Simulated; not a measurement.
# O2, a composed functional: a self-consistent calculation at fixed positions

Program: an electronic-structure code (development build), plane waves with its own PAW datasets. The system is an isolated atom, molecule or cluster in a periodic box.

## Input

Lengths are in Å, energies in eV and positions fractional. Keys for the starting density, mixing and convergence are left out.

```yaml
crystal:
  lattice:
    - [10.130314, 0.0, 0.0]
    - [0.0, 12.603836, 0.0]
    - [0.0, 0.0, 9.786489]
  atoms:
    - { symbol: O, position: [0.927801, 0.685728, 0.05918] }
    - { symbol: O, position: [0.970193, 0.582849, 0.027932] }
kpoints:
  mp_grid: { grid: [1, 1, 1], shift: [0.0, 0.0, 0.0] }
magnetization:
  spin_polarized: false
scf:
  occupations: { method: methfessel_paxton, width: 0.0837 }
  lower_state_search: "off"
hamiltonian:
  pseudopotentials: { kind: paw }
  xc: { exchange: { pbe: 0.17, rpw86: 0.83 }, correlation: pbe }
basis:
  ecutwfc: 420
```

## Result

- Free energy: -1137.6215 eV per cell, -568.8108 eV per atom (its zero depends on the PAW datasets)
- Energy extrapolated to zero smearing: -1137.6097 eV per cell
- Valence electrons: 12
- k-points at the start of the run: 1
- Spin: not polarised

Electrons near each atom are the smooth valence density's integral over a sphere (radii in Å: O 0.95). The spheres may overlap, only waves up to 11 Å⁻¹ are summed, and the values aren't ionic charges.

| Atom | Electrons |
|---|---|
| O 1 | 5.41 |
| O 2 | 5.41 |

Long-wave Fourier components of the smooth valence density, as its integral over the cell times exp(-iG·r), in electrons:

| h k l | d, Å | Re | Im |
|---|---|---|---|
| 0 1 0 | 12.604 | -7.40 | 8.32 |
| 1 0 0 | 10.130 | 10.9 | 3.62 |
| 0 0 1 | 9.787 | 11.1 | -3.11 |
| 1 1 0 | 7.896 | -9.65 | 5.57 |
| 1 -1 0 | 7.896 | -4.03 | -9.36 |
| 0 1 1 | 7.730 | -4.52 | 9.29 |
| 0 1 -1 | 7.730 | -9.29 | 5.95 |
| 1 0 1 | 7.038 | 11.2 | 0.52 |
| 1 0 -1 | 7.038 | 9.02 | 6.10 |
| 0 2 0 | 6.302 | -1.02 | -8.72 |
| 1 1 1 | 6.145 | -7.33 | 7.51 |
| 1 1 -1 | 6.145 | -10.6 | 2.69 |
| 1 -1 1 | 6.145 | -6.45 | -7.97 |
| 1 -1 -1 | 6.145 | -1.23 | -9.23 |

This state isn't known to be the ground state.
